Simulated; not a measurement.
# V2Se4Pb2H2Si2Ga2Ca2, PBE: a self-consistent calculation at fixed positions

Program: an electronic-structure code (development build), plane waves with its own PAW datasets. The cell is a stack of two films. It was generated, and needn't be a real material.

## Input

Lengths are in Å, energies in eV and positions fractional. Keys for the starting density, mixing and convergence are left out.

```yaml
crystal:
  lattice:
    - [3.742022, -0.003885, 0.022667]
    - [-1.874376, 3.237112, -0.0207]
    - [0.16475, -0.078613, 27.663687]
  atoms:
    - { symbol: V, position: [0.338817, 0.691653, 0.251464] }
    - { symbol: V, position: [0.359057, 0.702755, 0.529364] }
    - { symbol: Se, position: [0.054279, 0.077741, 0.200396] }
    - { symbol: Se, position: [0.044304, 0.00723, 0.478881] }
    - { symbol: Se, position: [0.021264, 0.068308, 0.026102] }
    - { symbol: Se, position: [0.025679, 0.028726, 0.302956] }
    - { symbol: Pb, position: [0.009284, 0.051892, 0.11484] }
    - { symbol: Pb, position: [0.984654, 0.005488, 0.395831] }
    - { symbol: H, position: [0.740732, 0.715363, 0.722398] }
    - { symbol: H, position: [0.708577, 0.713167, 0.931216] }
    - { symbol: Si, position: [0.38557, 0.054685, 0.622569] }
    - { symbol: Si, position: [0.387826, 0.064906, 0.834099] }
    - { symbol: Ga, position: [0.771585, 0.738729, 0.64881] }
    - { symbol: Ga, position: [0.731697, 0.745487, 0.855843] }
    - { symbol: Ca, position: [0.042148, 0.400642, 0.74384] }
    - { symbol: Ca, position: [0.064149, 0.405228, 0.948682] }
kpoints:
  mp_grid: { grid: [6, 6, 1], shift: [0.5, 0.5, 0.0] }
magnetization:
  spin_polarized: false
scf:
  occupations: { method: fermi_dirac }
  lower_state_search: "off"
hamiltonian:
  pseudopotentials: { kind: paw }
  xc: pbe
basis:
  ecutwfc: 420
```

## Result

- Free energy: -64014.8977 eV per cell, -4000.9311 eV per atom (its zero depends on the PAW datasets)
- Energy extrapolated to zero smearing: -64014.7284 eV per cell
- Valence electrons: 174
- k-points at the start of the run: 18
- Spin: not polarised

Electrons near each atom are the smooth valence density's integral over a sphere (radii in Å: V 1.40, Se 1.40, Pb 1.40, H 0.66, Si 1.40, Ga 1.40, Ca 1.40). The spheres may overlap, only waves up to 11 Å⁻¹ are summed, and the values aren't ionic charges.

| Atom | Electrons |
|---|---|
| V 1 | 12.12 |
| V 2 | 11.80 |
| Se 3 | 15.31 |
| Se 4 | 15.36 |
| Se 5 | 15.16 |
| Se 6 | 15.17 |
| Pb 7 | 12.17 |
| Pb 8 | 12.21 |
| H 9 | 0.67 |
| H 10 | 0.67 |
| Si 11 | 3.56 |
| Si 12 | 3.68 |
| Ga 13 | 12.48 |
| Ga 14 | 12.56 |
| Ca 15 | 8.45 |
| Ca 16 | 8.61 |

Long-wave Fourier components of the smooth valence density, as its integral over the cell times exp(-iG·r), in electrons:

| h k l | d, Å | Re | Im |
|---|---|---|---|
| 0 0 1 | 27.662 | -4.59 | -21.9 |
| 0 0 2 | 13.831 | -1.39 | 0.06 |
| 0 0 3 | 9.221 | -6.10 | 10.6 |
| 0 0 4 | 6.915 | 16.9 | 2.04 |
| 0 0 5 | 5.532 | -8.61 | -23.5 |
| 0 0 6 | 4.610 | 16.4 | -2.89 |
| 0 0 7 | 3.952 | -3.62 | 1.74 |
| 0 0 8 | 3.458 | 20.7 | -6.29 |
| 1 -1 0 | 3.242 | 62.3 | 26.0 |
| 1 0 0 | 3.236 | 59.2 | -9.51 |
| 0 1 0 | 3.235 | 44.4 | 13.7 |
| 1 -1 1 | 3.225 | 8.46 | -13.5 |
| 1 0 1 | 3.217 | -15.7 | -19.0 |
| 0 1 -1 | 3.215 | 9.40 | 18.5 |

This state isn't known to be the ground state.
